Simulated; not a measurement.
# H2Al2Sr, PBEsol: a self-consistent calculation at fixed positions

Program: an electronic-structure code (development build), plane waves with its own PAW datasets. The cell is strained, with displaced atoms. It was generated, and needn't be a real material.

## Input

Lengths are in Å, energies in eV and positions fractional. Keys for the starting density, mixing and convergence are left out.

```yaml
crystal:
  lattice:
    - [2.188399, 3.830006, 0.005329]
    - [-2.208867, 3.841824, -0.027108]
    - [0.033843, -0.013119, 4.629928]
  atoms:
    - { symbol: H, position: [0.320024, 0.336903, 0.06762] }
    - { symbol: H, position: [0.667003, 0.665204, 0.909025] }
    - { symbol: Al, position: [0.346827, 0.306612, 0.474402] }
    - { symbol: Al, position: [0.659563, 0.661815, 0.550701] }
    - { symbol: Sr, position: [0.981588, 0.046496, 0.021915] }
kpoints:
  mp_grid: { grid: [5, 5, 4], shift: [0.0, 0.5, 0.5] }
magnetization:
  spin_polarized: false
scf:
  occupations: { method: fermi_dirac, width: 0.1174 }
  lower_state_search: "off"
hamiltonian:
  pseudopotentials: { kind: paw }
  xc: pbesol
basis:
  ecutwfc: 420
```

## Result

- Free energy: -4573.9517 eV per cell, -914.7903 eV per atom (its zero depends on the PAW datasets)
- Energy extrapolated to zero smearing: -4573.9424 eV per cell
- Valence electrons: 18
- k-points at the start of the run: 50
- Spin: not polarised

Electrons near each atom are the smooth valence density's integral over a sphere (radii in Å: H 0.66, Al 1.40, Sr 1.40). The spheres may overlap, only waves up to 11 Å⁻¹ are summed, and the values aren't ionic charges.

| Atom | Electrons |
|---|---|
| H 1 | 0.63 |
| H 2 | 0.67 |
| Al 3 | 2.20 |
| Al 4 | 2.32 |
| Sr 5 | 8.08 |

Long-wave Fourier components of the smooth valence density, as its integral over the cell times exp(-iG·r), in electrons:

| h k l | d, Å | Re | Im |
|---|---|---|---|
| 0 0 1 | 4.630 | 5.22 | -0.59 |
| 1 1 0 | 3.836 | 3.87 | -1.19 |
| 0 1 0 | 3.824 | 3.86 | -1.81 |
| 1 0 0 | 3.806 | 3.89 | 0.69 |
| 0 1 -1 | 2.971 | 5.09 | -0.57 |
| 1 1 -1 | 2.962 | 3.54 | -0.08 |
| 1 0 1 | 2.954 | 3.65 | -0.27 |
| 1 1 1 | 2.946 | 4.90 | -1.39 |
| 1 0 -1 | 2.926 | 5.05 | 1.15 |
| 0 1 1 | 2.926 | 3.01 | -1.96 |
| 0 0 2 | 2.315 | 3.86 | -0.77 |
| 1 2 0 | 2.216 | 3.46 | -1.29 |
| 2 1 0 | 2.205 | 3.74 | -0.10 |
| 1 -1 0 | 2.198 | 3.48 | 1.18 |

This state isn't known to be the ground state.
